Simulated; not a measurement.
# Li2Br4, a composed functional: a self-consistent calculation at fixed positions

Program: an electronic-structure code (development build), plane waves with its own PAW datasets. The cell is a known structure type with other elements put in, then strained and with its atoms displaced. It was generated, and needn't be a real material.

## Input

Lengths are in Å, energies in eV and positions fractional. Keys for the starting density, mixing and convergence are left out.

```yaml
crystal:
  lattice:
    - [6.366735, -0.066793, -0.117632]
    - [-0.069815, 6.640491, -0.042269]
    - [-0.077534, -0.026655, 4.21655]
  atoms:
    - { symbol: Li, position: [0.004567, 0.011994, 0.983702] }
    - { symbol: Li, position: [0.496618, 0.497245, 0.506981] }
    - { symbol: Br, position: [0.248872, 0.34262, 0.968315] }
    - { symbol: Br, position: [0.727443, 0.664432, 0.006436] }
    - { symbol: Br, position: [0.764921, 0.147302, 0.492479] }
    - { symbol: Br, position: [0.252484, 0.84412, 0.502103] }
kpoints:
  mp_grid: { grid: [3, 3, 4], shift: [0.0, 0.0, 0.0] }
magnetization:
  spin_polarized: false
scf:
  occupations: { method: fermi_dirac }
  lower_state_search: "off"
hamiltonian:
  pseudopotentials: { kind: paw }
  xc: { exchange: r2scan, correlation: pbe }
basis:
  ecutwfc: 500
```

## Result

- Free energy: -11584.8295 eV per cell, -1930.8049 eV per atom (its zero depends on the PAW datasets)
- Energy extrapolated to zero smearing: -11584.6639 eV per cell
- Valence electrons: 34
- k-points at the start of the run: 19
- Spin: not polarised

Electrons near each atom are the smooth valence density's integral over a sphere (radii in Å: Li 1.40, Br 1.40). The spheres may overlap, only waves up to 11 Å⁻¹ are summed, and the values aren't ionic charges.

| Atom | Electrons |
|---|---|
| Li 1 | 2.43 |
| Li 2 | 2.40 |
| Br 3 | 5.96 |
| Br 4 | 5.94 |
| Br 5 | 5.93 |
| Br 6 | 5.92 |

Long-wave Fourier components of the smooth valence density, as its integral over the cell times exp(-iG·r), in electrons:

| h k l | d, Å | Re | Im |
|---|---|---|---|
| 0 1 0 | 6.639 | 0.56 | 0.09 |
| 1 0 0 | 6.362 | -0.32 | -0.21 |
| 1 -1 0 | 4.643 | 5.20 | 1.58 |
| 1 1 0 | 4.545 | 4.53 | -0.78 |
| 0 0 1 | 4.214 | -0.06 | 0.88 |
| 0 1 -1 | 3.579 | -4.96 | 0.18 |
| 1 0 -1 | 3.575 | 1.90 | -0.09 |
| 0 1 1 | 3.537 | -3.71 | -0.40 |
| 1 0 1 | 3.455 | 4.05 | 0.14 |
| 0 2 0 | 3.320 | -1.43 | -0.26 |
| 2 0 0 | 3.181 | -8.76 | -0.26 |
| 1 -1 -1 | 3.148 | 10.4 | -0.58 |
| 1 1 -1 | 3.147 | -9.74 | -0.19 |
| 1 -1 1 | 3.093 | 9.59 | 0.91 |

This state isn't known to be the ground state.
